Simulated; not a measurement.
# Ge4Ru2Tb4, a composed functional: a self-consistent calculation at fixed positions

Program: an electronic-structure code (development build), plane waves with its own PAW datasets. The cell matches entry 1525704 of the Crystallography Open Database, at 0.999 times its volume per atom.

## Input

Lengths are in Å, energies in eV and positions fractional. Keys for the starting density, mixing and convergence are left out.

```yaml
crystal:
  lattice:
    - [0.0, 4.269763, 0.0]
    - [5.386807, -2.134882, 0.0]
    - [-0.540765, 2.134882, -8.95061]
  atoms:
    - { symbol: Ge, position: [0.1442, 0.2288, 0.9404] }
    - { symbol: Ge, position: [0.8558, 0.7712, 0.0596] }
    - { symbol: Ru, position: [0.7728, 0.4146, 0.869] }
    - { symbol: Ru, position: [0.2272, 0.5854, 0.131] }
    - { symbol: Tb, position: [0.3138, 0.242, 0.6144] }
    - { symbol: Tb, position: [0.6862, 0.758, 0.3856] }
    - { symbol: Tb, position: [0.5027, 0.8313, 0.8259] }
    - { symbol: Tb, position: [0.4973, 0.1687, 0.1741] }
    - { symbol: Ge, position: [0.0056, 0.639, 0.6278] }
    - { symbol: Ge, position: [0.9944, 0.361, 0.3722] }
kpoints:
  mp_grid: { grid: [5, 4, 2], shift: [0.5, 0.0, 0.5] }
magnetization:
  spin_polarized: false
scf:
  occupations: { method: cold, width: 0.1327 }
  lower_state_search: "off"
hamiltonian:
  pseudopotentials: { kind: paw }
  xc:
    exchange: { pbe: { weight: 1.0, kappa: 0.575, mu: 0.2185 } }
    correlation: lyp
basis:
  ecutwfc: 420
```

## Result

- Free energy: -68590.3030 eV per cell, -6859.0303 eV per atom (its zero depends on the PAW datasets)
- Energy extrapolated to zero smearing: -68590.2854 eV per cell
- Valence electrons: 164
- k-points at the start of the run: 20
- Spin: not polarised

Electrons near each atom are the smooth valence density's integral over a sphere (radii in Å: Ge 1.40, Ru 1.40, Tb 1.40). The spheres may overlap, only waves up to 11 Å⁻¹ are summed, and the values aren't ionic charges.

| Atom | Electrons |
|---|---|
| Ge 1 | 13.38 |
| Ge 2 | 13.38 |
| Ru 3 | 15.33 |
| Ru 4 | 15.33 |
| Tb 5 | 16.91 |
| Tb 6 | 16.91 |
| Tb 7 | 16.94 |
| Tb 8 | 16.94 |
| Ge 9 | 13.18 |
| Ge 10 | 13.18 |

Long-wave Fourier components of the smooth valence density, as its integral over the cell times exp(-iG·r), in electrons:

| h k l | d, Å | Re | Im |
|---|---|---|---|
| 0 0 1 | 8.951 | 16.4 | 0.00 |
| 0 1 0 | 5.377 | -18.9 | 0.00 |
| 0 1 -1 | 4.737 | 2.43 | 0.00 |
| 0 1 1 | 4.491 | 5.69 | 0.00 |
| 0 0 2 | 4.475 | 0.99 | 0.00 |
| 1 0 0 | 3.893 | 0.76 | 0.00 |
| 1 -1 1 | 3.893 | 0.72 | 0.00 |
| 1 -1 0 | 3.856 | 1.15 | 0.00 |
| 1 0 1 | 3.856 | 1.11 | 0.00 |
| 0 1 -2 | 3.546 | -0.79 | 0.00 |
| 0 1 2 | 3.342 | -5.16 | 0.00 |
| 1 0 -1 | 3.339 | -10.5 | 0.00 |
| 1 -1 2 | 3.339 | -10.5 | 0.00 |
| 1 0 2 | 3.271 | -12.2 | 0.00 |

A later search on this cell and these settings reached a state 2.0 meV per atom lower, so the state above isn't the ground state.
